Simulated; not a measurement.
# PClBa2, a composed functional: a self-consistent calculation at fixed positions

Program: an electronic-structure code (development build), plane waves with its own PAW datasets. The cell is strained, with displaced atoms. It was generated, and needn't be a real material.

## Input

Lengths are in Å, energies in eV and positions fractional. Keys for the starting density, mixing and convergence are left out.

```yaml
crystal:
  lattice:
    - [2.285006, 3.918338, 0.00496]
    - [-2.27621, 3.913259, 0.001238]
    - [-2.273058, 1.308573, 7.503299]
  atoms:
    - { symbol: P, position: [0.490545, 0.018602, 0.505001] }
    - { symbol: Cl, position: [0.984183, 0.993623, 0.992953] }
    - { symbol: Ba, position: [0.22295, 0.539633, 0.746077] }
    - { symbol: Ba, position: [0.762629, 0.486368, 0.257505] }
kpoints:
  mp_grid: { grid: [5, 5, 3], shift: [0.5, 0.5, 0.0] }
magnetization:
  spin_polarized: false
scf:
  occupations: { method: fermi_dirac }
  lower_state_search: "off"
hamiltonian:
  pseudopotentials: { kind: paw }
  xc: { exchange: { rpbe: 0.59, b88: 0.41 }, correlation: pbe }
basis:
  ecutwfc: 420
```

## Result

- Free energy: -13778.6222 eV per cell, -3444.6555 eV per atom (its zero depends on the PAW datasets)
- Energy extrapolated to zero smearing: -13778.6205 eV per cell
- Valence electrons: 32
- k-points at the start of the run: 38
- Spin: not polarised

Electrons near each atom are the smooth valence density's integral over a sphere (radii in Å: P 1.39, Cl 1.28, Ba 1.40). The spheres may overlap, only waves up to 11 Å⁻¹ are summed, and the values aren't ionic charges.

| Atom | Electrons |
|---|---|
| P 1 | 4.42 |
| Cl 2 | 6.27 |
| Ba 3 | 7.40 |
| Ba 4 | 7.38 |

Long-wave Fourier components of the smooth valence density, as its integral over the cell times exp(-iG·r), in electrons:

| h k l | d, Å | Re | Im |
|---|---|---|---|
| 0 0 1 | 7.504 | 1.03 | 0.44 |
| 1 0 0 | 3.888 | 3.01 | 0.34 |
| 0 1 1 | 3.878 | 0.48 | 0.97 |
| 1 1 0 | 3.857 | 2.16 | 0.83 |
| 0 0 2 | 3.752 | -2.31 | 0.46 |
| 1 0 -1 | 3.721 | -2.19 | -0.04 |
| 0 1 0 | 3.717 | -2.09 | 0.64 |
| 1 1 1 | 3.700 | -2.29 | 1.05 |
| 1 0 1 | 3.234 | 13.8 | 0.90 |
| 0 1 2 | 3.225 | 13.8 | -0.68 |
| 1 1 -1 | 3.212 | 13.8 | 0.13 |
| 0 1 -1 | 2.965 | 3.05 | 0.06 |
| 1 0 -2 | 2.964 | 1.33 | -0.20 |
| 1 1 2 | 2.957 | 1.79 | 0.99 |

This state isn't known to be the ground state.
